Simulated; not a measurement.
# Cs2F12Bi2, r2SCAN: a self-consistent calculation at fixed positions

Program: an electronic-structure code (development build), plane waves with its own PAW datasets. The cell is a slab in vacuum. It was generated, and needn't be a real material.

## Input

Lengths are in Å, energies in eV and positions fractional. Keys for the starting density, mixing and convergence are left out.

```yaml
crystal:
  lattice:
    - [5.406215, 0.0, 0.0]
    - [-0.723456, 5.484332, 0.0]
    - [0.0, 0.0, 26.42449384]
  atoms:
    - { symbol: Cs, position: [0.43004, 0.393329, 0.48000007] }
    - { symbol: Cs, position: [0.33114, 0.249527, 0.67832875] }
    - { symbol: F, position: [0.083546, 0.699255, 0.33607893] }
    - { symbol: F, position: [0.040389, 0.560454, 0.53497035] }
    - { symbol: F, position: [0.806483, 0.133901, 0.32167125] }
    - { symbol: F, position: [0.709713, 0.977802, 0.52464711] }
    - { symbol: F, position: [0.648509, 0.73245, 0.4001935] }
    - { symbol: F, position: [0.597462, 0.638853, 0.61032051] }
    - { symbol: F, position: [0.812382, 0.215767, 0.42010324] }
    - { symbol: F, position: [0.77724, 0.093345, 0.6212488] }
    - { symbol: F, position: [0.181506, 0.81981, 0.43080243] }
    - { symbol: F, position: [0.055168, 0.699655, 0.64713393] }
    - { symbol: F, position: [0.271547, 0.161791, 0.36304404] }
    - { symbol: F, position: [0.156116, 0.050894, 0.55696182] }
    - { symbol: Bi, position: [0.983131, 0.958292, 0.38383739] }
    - { symbol: Bi, position: [0.882881, 0.860416, 0.57582749] }
kpoints:
  mp_grid: { grid: [4, 4, 1], shift: [0.0, 0.0, 0.0] }
magnetization:
  spin_polarized: false
scf:
  occupations: { method: cold, width: 0.0227 }
  lower_state_search: "off"
hamiltonian:
  pseudopotentials: { kind: paw }
  xc: r2scan
efield:
  axis: 3
  dipole_correction: true
basis:
  ecutwfc: 500
```

## Result

- Free energy: -45908.2032 eV per cell, -2869.2627 eV per atom (its zero depends on the PAW datasets)
- Energy extrapolated to zero smearing: -45908.2036 eV per cell
- Valence electrons: 132
- k-points at the start of the run: 10
- Spin: not polarised

Electrons near each atom are the smooth valence density's integral over a sphere (radii in Å: Cs 1.40, F 0.96, Bi 1.40). The spheres may overlap, only waves up to 11 Å⁻¹ are summed, and the values aren't ionic charges.

| Atom | Electrons |
|---|---|
| Cs 1 | 6.68 |
| Cs 2 | 6.66 |
| F 3 | 6.65 |
| F 4 | 6.64 |
| F 5 | 6.55 |
| F 6 | 6.83 |
| F 7 | 6.67 |
| F 8 | 6.70 |
| F 9 | 6.71 |
| F 10 | 6.80 |
| F 11 | 6.80 |
| F 12 | 6.66 |
| F 13 | 6.75 |
| F 14 | 6.87 |
| Bi 15 | 13.36 |
| Bi 16 | 13.85 |

Long-wave Fourier components of the smooth valence density, as its integral over the cell times exp(-iG·r), in electrons:

| h k l | d, Å | Re | Im |
|---|---|---|---|
| 0 0 1 | 26.424 | -101 | -4.51 |
| 0 0 2 | 13.212 | 32.3 | 4.11 |
| 0 0 3 | 8.808 | 25.1 | 2.55 |
| 0 0 4 | 6.606 | -41.1 | -11.6 |
| 0 1 0 | 5.484 | 28.6 | 12.9 |
| 0 1 1 | 5.370 | -24.8 | -21.0 |
| 0 1 -1 | 5.370 | -18.9 | -4.31 |
| 1 0 0 | 5.360 | 30.2 | 10.1 |
| 0 0 5 | 5.285 | 24.7 | 16.6 |
| 1 0 1 | 5.253 | -23.3 | -16.7 |
| 1 0 -1 | 5.253 | -21.6 | -2.56 |
| 0 1 2 | 5.065 | 12.6 | 17.8 |
| 0 1 -2 | 5.065 | -0.11 | 0.62 |
| 1 0 2 | 4.967 | 11.0 | 12.0 |

This state isn't known to be the ground state.
